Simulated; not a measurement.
# B5Ce3La2, PBE: a self-consistent calculation at fixed positions

Program: an electronic-structure code (development build), plane waves with its own PAW datasets. The cell is a known structure type with other elements put in, then strained and with its atoms displaced. It was generated, and needn't be a real material.

## Input

Lengths are in Å, energies in eV and positions fractional. Keys for the starting density, mixing and convergence are left out.

```yaml
crystal:
  lattice:
    - [-0.003353, 4.669358, 0.048817]
    - [0.587062, -2.272817, 6.148659]
    - [7.933574, -2.340162, -0.145569]
  atoms:
    - { symbol: B, position: [0.36869, 0.993379, 0.275213] }
    - { symbol: B, position: [0.099991, 0.011382, 0.701329] }
    - { symbol: B, position: [0.5015, 0.008513, 0.900953] }
    - { symbol: B, position: [0.592492, 0.000172, 0.106049] }
    - { symbol: B, position: [0.676992, 0.492751, 0.502644] }
    - { symbol: Ce, position: [0.896006, 0.860691, 0.413134] }
    - { symbol: Ce, position: [0.595212, 0.112898, 0.591245] }
    - { symbol: Ce, position: [0.006569, 0.982726, 0.982797] }
    - { symbol: La, position: [0.067965, 0.439192, 0.25728] }
    - { symbol: La, position: [0.342375, 0.548882, 0.759269] }
kpoints:
  mp_grid: { grid: [4, 3, 3], shift: [0.5, 0.5, 0.5] }
magnetization:
  spin_polarized: false
scf:
  occupations: { method: fermi_dirac }
  lower_state_search: "off"
hamiltonian:
  pseudopotentials: { kind: paw }
  xc: pbe
basis:
  ecutwfc: 420
```

## Result

- Free energy: -33003.2119 eV per cell, -3300.3212 eV per atom (its zero depends on the PAW datasets)
- Energy extrapolated to zero smearing: -33002.9940 eV per cell
- Valence electrons: 73
- k-points at the start of the run: 18
- Spin: not polarised

Electrons near each atom are the smooth valence density's integral over a sphere (radii in Å: B 1.15, Ce 1.40, La 1.40). The spheres may overlap, only waves up to 11 Å⁻¹ are summed, and the values aren't ionic charges.

| Atom | Electrons |
|---|---|
| B 1 | 2.63 |
| B 2 | 2.70 |
| B 3 | 3.01 |
| B 4 | 2.96 |
| B 5 | 2.61 |
| Ce 6 | 9.57 |
| Ce 7 | 9.58 |
| Ce 8 | 9.66 |
| La 9 | 8.10 |
| La 10 | 8.10 |

Long-wave Fourier components of the smooth valence density, as its integral over the cell times exp(-iG·r), in electrons:

| h k l | d, Å | Re | Im |
|---|---|---|---|
| 0 0 1 | 7.908 | -6.83 | 1.20 |
| 0 1 0 | 6.180 | 14.5 | 1.17 |
| 0 1 1 | 5.068 | 5.03 | 1.45 |
| 0 1 -1 | 4.692 | 1.88 | -0.84 |
| 1 0 0 | 4.264 | 4.74 | 0.68 |
| 1 -1 -1 | 4.217 | 4.48 | 2.27 |
| 1 0 -1 | 4.209 | 1.38 | 3.65 |
| 1 -1 0 | 4.151 | 1.69 | 3.51 |
| 0 0 2 | 3.954 | 0.42 | 1.81 |
| 0 1 2 | 3.457 | 6.92 | 0.48 |
| 1 0 1 | 3.420 | 5.61 | -15.0 |
| 1 -1 -2 | 3.402 | 6.71 | -18.5 |
| 1 0 -2 | 3.336 | 0.70 | 4.31 |
| 1 -1 1 | 3.300 | 1.01 | 5.23 |

This state isn't known to be the ground state.
